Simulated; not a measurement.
# Mg2Sb4S8Br2, r2SCAN: a self-consistent calculation at fixed positions

Program: an electronic-structure code (development build), plane waves with its own PAW datasets. The cell is a known structure type with other elements put in, at an estimated volume. It was generated, and needn't be a real material.

## Input

Lengths are in Å, energies in eV and positions fractional. Keys for the starting density, mixing and convergence are left out.

```yaml
crystal:
  lattice:
    - [0.0, 3.809456, 0.0]
    - [9.938375, -1.904728, 0.0]
    - [-4.346839, 1.904728, -10.033646]
  atoms:
    - { symbol: Mg, position: [0.33668, 0.10714, 0.43378] }
    - { symbol: Mg, position: [0.66332, 0.89286, 0.56622] }
    - { symbol: Sb, position: [0.04659, 0.31008, 0.2169] }
    - { symbol: Sb, position: [0.95341, 0.68992, 0.7831] }
    - { symbol: Sb, position: [0.70494, 0.31292, 0.90304] }
    - { symbol: Sb, position: [0.29506, 0.68708, 0.09696] }
    - { symbol: S, position: [0.2123, 0.0764, 0.6518] }
    - { symbol: S, position: [0.7877, 0.9236, 0.3482] }
    - { symbol: S, position: [0.3195, 0.5075, 0.8685] }
    - { symbol: S, position: [0.6805, 0.4925, 0.1315] }
    - { symbol: S, position: [0.1013, 0.1779, 0.9753] }
    - { symbol: S, position: [0.8987, 0.8221, 0.0247] }
    - { symbol: S, position: [0.4634, 0.139, 0.2122] }
    - { symbol: S, position: [0.5366, 0.861, 0.7878] }
    - { symbol: Br, position: [0.89602, 0.32676, 0.53472] }
    - { symbol: Br, position: [0.10398, 0.67324, 0.46528] }
kpoints:
  mp_grid: { grid: [5, 2, 2], shift: [0.5, 0.5, 0.0] }
magnetization:
  spin_polarized: false
scf:
  occupations: { method: fermi_dirac }
  lower_state_search: "off"
hamiltonian:
  pseudopotentials: { kind: paw }
  xc: r2scan
basis:
  ecutwfc: 500
```

## Result

- Free energy: -42690.4683 eV per cell, -2668.1543 eV per atom (its zero depends on the PAW datasets)
- Energy extrapolated to zero smearing: -42690.2967 eV per cell
- Valence electrons: 142
- k-points at the start of the run: 10
- Spin: not polarised

Electrons near each atom are the smooth valence density's integral over a sphere (radii in Å: Mg 1.40, Sb 1.40, S 1.32, Br 1.40). The spheres may overlap, only waves up to 11 Å⁻¹ are summed, and the values aren't ionic charges.

| Atom | Electrons |
|---|---|
| Mg 1 | 8.97 |
| Mg 2 | 8.97 |
| Sb 3 | 12.97 |
| Sb 4 | 12.97 |
| Sb 5 | 12.94 |
| Sb 6 | 12.94 |
| S 7 | 5.26 |
| S 8 | 5.26 |
| S 9 | 5.35 |
| S 10 | 5.35 |
| S 11 | 5.34 |
| S 12 | 5.34 |
| S 13 | 5.30 |
| S 14 | 5.30 |
| Br 15 | 6.09 |
| Br 16 | 6.09 |

Long-wave Fourier components of the smooth valence density, as its integral over the cell times exp(-iG·r), in electrons:

| h k l | d, Å | Re | Im |
|---|---|---|---|
| 0 0 1 | 10.034 | 13.3 | 0.00 |
| 0 1 0 | 9.119 | -1.37 | 0.00 |
| 0 1 -1 | 8.681 | -9.49 | 0.00 |
| 0 1 1 | 5.712 | -37.2 | 0.00 |
| 0 1 -2 | 5.393 | -4.46 | 0.00 |
| 0 0 2 | 5.017 | 4.11 | 0.00 |
| 0 2 -1 | 4.960 | -14.6 | 0.00 |
| 0 2 0 | 4.560 | -27.7 | 0.00 |
| 0 2 -2 | 4.341 | 2.55 | 0.00 |
| 0 1 2 | 3.803 | 16.4 | 0.00 |
| 1 0 0 | 3.721 | 9.70 | 0.00 |
| 1 -1 1 | 3.721 | 9.70 | 0.00 |
| 0 1 -3 | 3.643 | -19.1 | 0.00 |
| 0 2 1 | 3.642 | -18.2 | 0.00 |

This state isn't known to be the ground state.
